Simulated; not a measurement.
# I2Li2O4H8, RPBE: a self-consistent calculation at fixed positions

Program: an electronic-structure code (development build), plane waves with its own PAW datasets. The cell is disordered. It was generated, and needn't be a real material.

## Input

Lengths are in Å, energies in eV and positions fractional. Keys for the starting density, mixing and convergence are left out.

```yaml
crystal:
  lattice:
    - [5.93878, 0.161266, -0.363944]
    - [-1.059359, 6.323266, 0.532761]
    - [0.786862, -0.213457, 6.205633]
  atoms:
    - { symbol: I, position: [0.630685, 0.842272, 0.265788] }
    - { symbol: I, position: [0.935056, 0.258367, 0.629566] }
    - { symbol: Li, position: [0.177968, 0.480849, 0.155796] }
    - { symbol: Li, position: [0.4659, 0.491281, 0.678837] }
    - { symbol: O, position: [0.211781, 0.935232, 0.688209] }
    - { symbol: O, position: [0.81614, 0.595656, 0.942004] }
    - { symbol: O, position: [0.392664, 0.188623, 0.366667] }
    - { symbol: O, position: [0.907801, 0.706852, 0.589913] }
    - { symbol: H, position: [0.661835, 0.859565, 0.710033] }
    - { symbol: H, position: [0.038684, 0.961545, 0.385162] }
    - { symbol: H, position: [0.372935, 0.782738, 0.918084] }
    - { symbol: H, position: [0.515767, 0.096632, 0.634702] }
    - { symbol: H, position: [0.125111, 0.64658, 0.802171] }
    - { symbol: H, position: [0.221563, 0.740169, 0.447666] }
    - { symbol: H, position: [0.96518, 0.12982, 0.039361] }
    - { symbol: H, position: [0.640163, 0.040317, 0.899976] }
kpoints:
  mp_grid: { grid: [3, 3, 3], shift: [0.0, 0.0, 0.0] }
magnetization:
  spin_polarized: false
scf:
  occupations: { method: fermi_dirac, width: 0.0868 }
  lower_state_search: "off"
hamiltonian:
  pseudopotentials: { kind: paw }
  xc: rpbe
basis:
  ecutwfc: 420
```

## Result

- Free energy: -17832.4581 eV per cell, -1114.5286 eV per atom (its zero depends on the PAW datasets)
- Energy extrapolated to zero smearing: -17832.3158 eV per cell
- Valence electrons: 72
- k-points at the start of the run: 14
- Spin: not polarised

Electrons near each atom are the smooth valence density's integral over a sphere (radii in Å: I 1.40, Li 1.40, O 0.95, H 0.66). The spheres may overlap, only waves up to 11 Å⁻¹ are summed, and the values aren't ionic charges.

| Atom | Electrons |
|---|---|
| I 1 | 14.78 |
| I 2 | 14.84 |
| Li 3 | 2.21 |
| Li 4 | 2.23 |
| O 5 | 5.21 |
| O 6 | 5.25 |
| O 7 | 5.26 |
| O 8 | 5.23 |
| H 9 | 0.43 |
| H 10 | 0.39 |
| H 11 | 0.45 |
| H 12 | 0.40 |
| H 13 | 0.40 |
| H 14 | 0.43 |
| H 15 | 0.47 |
| H 16 | 0.44 |

Long-wave Fourier components of the smooth valence density, as its integral over the cell times exp(-iG·r), in electrons:

| h k l | d, Å | Re | Im |
|---|---|---|---|
| 0 1 0 | 6.363 | 6.83 | 4.69 |
| 0 0 1 | 6.242 | -16.2 | 4.41 |
| 1 0 0 | 5.877 | 6.02 | 12.4 |
| 1 -1 0 | 4.668 | -0.24 | 7.75 |
| 0 1 1 | 4.542 | 3.53 | 1.67 |
| 1 0 1 | 4.433 | -2.31 | 22.1 |
| 0 1 -1 | 4.375 | -16.1 | 14.7 |
| 1 0 -1 | 4.140 | -7.82 | -18.3 |
| 1 1 0 | 4.036 | -15.6 | -11.4 |
| 1 -1 1 | 3.787 | 10.1 | -8.37 |
| 1 -1 -1 | 3.691 | -8.42 | 5.24 |
| 1 1 1 | 3.504 | 8.24 | 19.4 |
| 1 1 -1 | 3.285 | -11.5 | -14.3 |
| 0 2 0 | 3.182 | -13.8 | 3.87 |

This state isn't known to be the ground state.
